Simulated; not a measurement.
# Sb2Ni2O2C2, PBE +U: a self-consistent calculation at fixed positions

Program: an electronic-structure code (development build), plane waves with its own PAW datasets. The cell is a known structure type with other elements put in, then strained and with its atoms displaced. It was generated, and needn't be a real material.

## Input

Lengths are in Å, energies in eV and positions fractional. Keys for the starting density, mixing and convergence are left out.

```yaml
crystal:
  lattice:
    - [3.717062, -0.02149, -0.046954]
    - [-0.02149, 3.797469, -0.007814]
    - [-0.093998, -0.015642, 7.570927]
  atoms:
    - { symbol: Sb, position: [0.263638, 0.262067, 0.145453] }
    - { symbol: Sb, position: [0.74009, 0.753598, 0.852924] }
    - { symbol: Ni, position: [0.775876, 0.241641, 0.494836] }
    - { symbol: Ni, position: [0.262625, 0.757839, 0.514955] }
    - { symbol: O, position: [0.774985, 0.256849, 0.021352] }
    - { symbol: O, position: [0.256475, 0.741536, 0.000736] }
    - { symbol: C, position: [0.240277, 0.263507, 0.621493] }
    - { symbol: C, position: [0.763441, 0.759437, 0.376369] }
kpoints:
  mp_grid: { grid: [5, 5, 3], shift: [0.5, 0.0, 0.5] }
magnetization:
  spin_polarized: true
scf:
  occupations: { method: fermi_dirac, width: 0.0152 }
hamiltonian:
  pseudopotentials: { kind: paw }
  xc: pbe
  hubbard:
    projectors: all-electron-ortho-atomic
    sites: [{ species: Ni, l: d, u: 4.31, j: 0.42 }]
basis:
  ecutwfc: 420
```

## Result

- Free energy: -26273.5206 eV per cell, -3284.1901 eV per atom (its zero depends on the PAW datasets)
- Energy extrapolated to zero smearing: -26273.5199 eV per cell
- Valence electrons: 86
- k-points at the start of the run: 38
- Spin: collinear, with every site's spin moment under 0.01 μB

Electrons near each atom are the smooth valence density's integral over a sphere (radii in Å: Sb 1.40, Ni 1.38, O 0.95, C 1.06). The spheres may overlap, only waves up to 11 Å⁻¹ are summed, and the values aren't ionic charges.

| Atom | Electrons |
|---|---|
| Sb 1 | 13.15 |
| Sb 2 | 12.96 |
| Ni 3 | 18.00 |
| Ni 4 | 17.95 |
| O 5 | 5.77 |
| O 6 | 5.76 |
| C 7 | 3.48 |
| C 8 | 3.42 |

Long-wave Fourier components of the smooth valence density, as its integral over the cell times exp(-iG·r), in electrons:

| h k l | d, Å | Re | Im |
|---|---|---|---|
| 0 0 1 | 7.569 | -11.8 | 0.29 |
| 0 1 0 | 3.797 | 0.43 | 0.02 |
| 0 0 2 | 3.784 | 33.8 | -3.26 |
| 1 0 0 | 3.716 | 0.71 | -0.20 |
| 0 1 -1 | 3.400 | 11.9 | -0.50 |
| 0 1 1 | 3.388 | -16.3 | 0.60 |
| 1 0 -1 | 3.369 | 7.43 | 0.11 |
| 1 0 1 | 3.303 | -10.8 | -0.15 |
| 0 1 -2 | 2.686 | 18.1 | -1.24 |
| 1 0 -2 | 2.685 | 23.3 | -0.73 |
| 0 1 2 | 2.675 | -16.1 | 0.75 |
| 1 -1 0 | 2.671 | -13.7 | 4.84 |
| 1 1 0 | 2.641 | 13.9 | -2.52 |
| 1 0 2 | 2.619 | -19.1 | 0.11 |

This state isn't known to be the ground state.
